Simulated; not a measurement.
# La2NiO4, r2SCAN: a self-consistent calculation at fixed positions

Program: an electronic-structure code (development build), plane waves with its own PAW datasets. The cell matches entry 2002192 of the Crystallography Open Database, at 1.006 times its volume per atom.

## Input

Lengths are in Å, energies in eV and positions fractional. Keys for the starting density, mixing and convergence are left out.

```yaml
crystal:
  lattice:
    - [-1.9382298, 1.9382298, 6.33519101]
    - [1.9382298, -1.9382298, 6.33519101]
    - [1.9382298, 1.9382298, -6.33519101]
  atoms:
    - { symbol: La, position: [0.3614, 0.3614, 0.0] }
    - { symbol: La, position: [0.6386, 0.6386, 0.0] }
    - { symbol: Ni, position: [0.0, 0.0, 0.0] }
    - { symbol: O, position: [0.5, 0.0, 0.5] }
    - { symbol: O, position: [0.0, 0.5, 0.5] }
    - { symbol: O, position: [0.177, 0.177, 0.0] }
    - { symbol: O, position: [0.823, 0.823, 0.0] }
kpoints:
  mp_grid: { grid: [5, 5, 7], shift: [0.5, 0.5, 0.0] }
magnetization:
  spin_polarized: true
scf:
  occupations: { method: fermi_dirac }
hamiltonian:
  pseudopotentials: { kind: paw }
  xc: r2scan
basis:
  ecutwfc: 500
```

## Result

- Free energy: -20659.1017 eV per cell, -2951.3002 eV per atom (its zero depends on the PAW datasets)
- Energy extrapolated to zero smearing: -20659.0954 eV per cell
- Valence electrons: 64
- k-points at the start of the run: 54
- Spin: collinear
- Total spin moment of the cell: about 1.9 μB

Electrons near each atom are the smooth valence density's integral over a sphere (radii in Å: La 1.40, Ni 1.38, O 0.95). The spheres may overlap, only waves up to 11 Å⁻¹ are summed, and the values aren't ionic charges. The spin moments are the program's own, from other spheres that don't overlap.

| Atom | Electrons | Spin moment, μB |
|---|---|---|
| La 1 | 8.19 | 0.00 |
| La 2 | 8.19 | 0.00 |
| Ni 3 | 18.15 | 1.58 |
| O 4 | 5.79 | 0.09 |
| O 5 | 5.79 | 0.09 |
| O 6 | 5.65 | 0.07 |
| O 7 | 5.65 | 0.07 |

Long-wave Fourier components of the smooth valence density, as its integral over the cell times exp(-iG·r), in electrons:

| h k l | d, Å | Re | Im |
|---|---|---|---|
| 1 1 -1 | 6.335 | 18.3 | 0.00 |
| 0 1 0 | 3.707 | 12.2 | 0.00 |
| 0 1 -1 | 3.707 | 12.2 | 0.00 |
| 1 0 0 | 3.707 | 12.2 | 0.00 |
| 1 0 -1 | 3.707 | 12.2 | 0.00 |
| 2 2 -2 | 3.168 | 12.6 | 0.00 |
| 1 2 -1 | 2.856 | 10.8 | 0.00 |
| 1 2 -2 | 2.856 | 10.8 | 0.00 |
| 2 1 -2 | 2.856 | 10.8 | 0.00 |
| 2 1 -1 | 2.856 | 10.8 | 0.00 |
| 1 -1 0 | 2.741 | 19.8 | 0.00 |
| 0 0 1 | 2.741 | 19.8 | 0.00 |
| 0 2 -1 | 2.516 | -1.56 | 0.00 |
| 1 1 0 | 2.516 | -1.56 | 0.00 |

This state isn't known to be the ground state.
